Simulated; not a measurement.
# Se2Ce2F2, PBE0: a self-consistent calculation at fixed positions

Program: an electronic-structure code (development build), plane waves with its own PAW datasets. The cell is a known structure type with other elements put in, at an estimated volume. It was generated, and needn't be a real material.

## Input

Lengths are in Å, energies in eV and positions fractional. Keys for the starting density, mixing and convergence are left out.

```yaml
crystal:
  lattice:
    - [4.105158, 0.0, 0.0]
    - [0.0, 4.105158, 0.0]
    - [0.0, 0.0, 7.142707]
  atoms:
    - { symbol: Se, position: [0.25, 0.25, 0.6493] }
    - { symbol: Se, position: [0.75, 0.75, 0.3507] }
    - { symbol: Ce, position: [0.25, 0.25, 0.22921] }
    - { symbol: Ce, position: [0.75, 0.75, 0.77079] }
    - { symbol: F, position: [0.75, 0.25, 0.0] }
    - { symbol: F, position: [0.25, 0.75, 0.0] }
kpoints:
  mp_grid: { grid: [3, 3, 2], shift: [0, 0, 0] }
magnetization:
  spin_polarized: false
scf:
  occupations: { method: fermi_dirac, width: 0.0102 }
hamiltonian:
  pseudopotentials: { kind: paw }
  xc: pbe0
basis:
  ecutwfc: 420
```

## Result

The hybrid ran on the mesh above. Its free energy and density were then corrected to a 5×5×3 mesh, by adding the change that a PBE run showed between the two meshes.

- Free energy: -25723.1668 eV per cell, -4287.1945 eV per atom (its zero depends on the PAW datasets)
- Valence electrons: 70
- k-points at the start of the run: 6
- Spin: not polarised

Electrons near each atom are the smooth valence density's integral over a sphere (radii in Å: Se 1.40, Ce 1.40, F 0.96). The spheres may overlap, only waves up to 11 Å⁻¹ are summed, and the values aren't ionic charges.

| Atom | Electrons |
|---|---|
| Se 1 | 15.17 |
| Se 2 | 15.17 |
| Ce 3 | 9.14 |
| Ce 4 | 9.14 |
| F 5 | 6.74 |
| F 6 | 6.74 |

Long-wave Fourier components of the smooth valence density, as its integral over the cell times exp(-iG·r), in electrons:

| h k l | d, Å | Re | Im |
|---|---|---|---|
| 0 0 1 | 7.143 | -1.70 | 0.00 |
| 0 0 2 | 3.571 | -6.78 | 0.00 |
| 0 1 1 | 3.559 | 8.09 | 0.00 |
| 0 1 -1 | 3.559 | -8.09 | 0.00 |
| 1 0 1 | 3.559 | 8.09 | 0.00 |
| 1 0 -1 | 3.559 | -8.09 | 0.00 |
| 1 1 0 | 2.903 | -19.1 | 0.00 |
| 1 -1 0 | 2.903 | 19.1 | 0.00 |
| 0 1 2 | 2.694 | -21.2 | 0.00 |
| 0 1 -2 | 2.694 | 21.2 | 0.00 |
| 1 0 2 | 2.694 | -21.2 | 0.00 |
| 1 0 -2 | 2.694 | 21.2 | 0.00 |
| 1 1 1 | 2.689 | 21.4 | 0.00 |
| 1 1 -1 | 2.689 | 21.4 | 0.00 |

This state isn't known to be the ground state.
